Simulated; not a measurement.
# MgV2O6, PBE: a self-consistent calculation at fixed positions

Program: an electronic-structure code (development build), plane waves with its own PAW datasets. The cell is a known structure type with other elements put in, then strained and with its atoms displaced. It was generated, and needn't be a real material.

## Input

Lengths are in Å, energies in eV and positions fractional. Keys for the starting density, mixing and convergence are left out.

```yaml
crystal:
  lattice:
    - [0.002592, 3.588387, 0.000657]
    - [4.715003, -1.790788, 0.001603]
    - [2.640999, 0.000748, -6.333772]
  atoms:
    - { symbol: Mg, position: [0.989064, 0.998259, 0.000733] }
    - { symbol: V, position: [0.825904, 0.615632, 0.646864] }
    - { symbol: V, position: [0.18865, 0.390529, 0.353057] }
    - { symbol: O, position: [0.657369, 0.307166, 0.893373] }
    - { symbol: O, position: [0.358068, 0.69433, 0.113264] }
    - { symbol: O, position: [0.962505, 0.93814, 0.702514] }
    - { symbol: O, position: [0.035862, 0.071259, 0.291484] }
    - { symbol: O, position: [0.668868, 0.38443, 0.440412] }
    - { symbol: O, position: [0.298978, 0.612128, 0.579238] }
kpoints:
  mp_grid: { grid: [5, 4, 3], shift: [0.5, 0.5, 0.0] }
magnetization:
  spin_polarized: false
scf:
  occupations: { method: cold, width: 0.1752 }
  lower_state_search: "off"
hamiltonian:
  pseudopotentials: { kind: paw }
  xc: pbe
basis:
  ecutwfc: 420
```

## Result

- Free energy: -11159.9976 eV per cell, -1239.9997 eV per atom (its zero depends on the PAW datasets)
- Energy extrapolated to zero smearing: -11159.9976 eV per cell
- Valence electrons: 72
- k-points at the start of the run: 30
- Spin: not polarised

Electrons near each atom are the smooth valence density's integral over a sphere (radii in Å: Mg 1.40, V 1.40, O 0.95). The spheres may overlap, only waves up to 11 Å⁻¹ are summed, and the values aren't ionic charges.

| Atom | Electrons |
|---|---|
| Mg 1 | 9.02 |
| V 2 | 14.04 |
| V 3 | 13.92 |
| O 4 | 5.65 |
| O 5 | 5.68 |
| O 6 | 5.67 |
| O 7 | 5.66 |
| O 8 | 5.74 |
| O 9 | 5.76 |

Long-wave Fourier components of the smooth valence density, as its integral over the cell times exp(-iG·r), in electrons:

| h k l | d, Å | Re | Im |
|---|---|---|---|
| 0 0 1 | 6.335 | -9.41 | 0.38 |
| 0 1 1 | 4.481 | 7.82 | -0.18 |
| 0 1 0 | 4.354 | -9.07 | 0.00 |
| 1 0 0 | 3.319 | 14.4 | 0.12 |
| 1 -1 0 | 3.316 | 13.2 | 0.59 |
| 0 1 2 | 3.216 | 24.3 | -0.70 |
| 0 0 2 | 3.167 | 2.30 | -1.17 |
| 1 0 1 | 3.135 | -15.7 | 2.03 |
| 1 -1 -1 | 3.133 | -15.3 | 1.99 |
| 0 1 -1 | 3.078 | 25.4 | 0.21 |
| 1 0 -1 | 2.778 | 14.0 | 0.11 |
| 1 -1 1 | 2.775 | 15.2 | -0.01 |
| 1 0 2 | 2.480 | -2.68 | 0.44 |
| 1 -1 -2 | 2.479 | -1.36 | -1.40 |

This state isn't known to be the ground state.
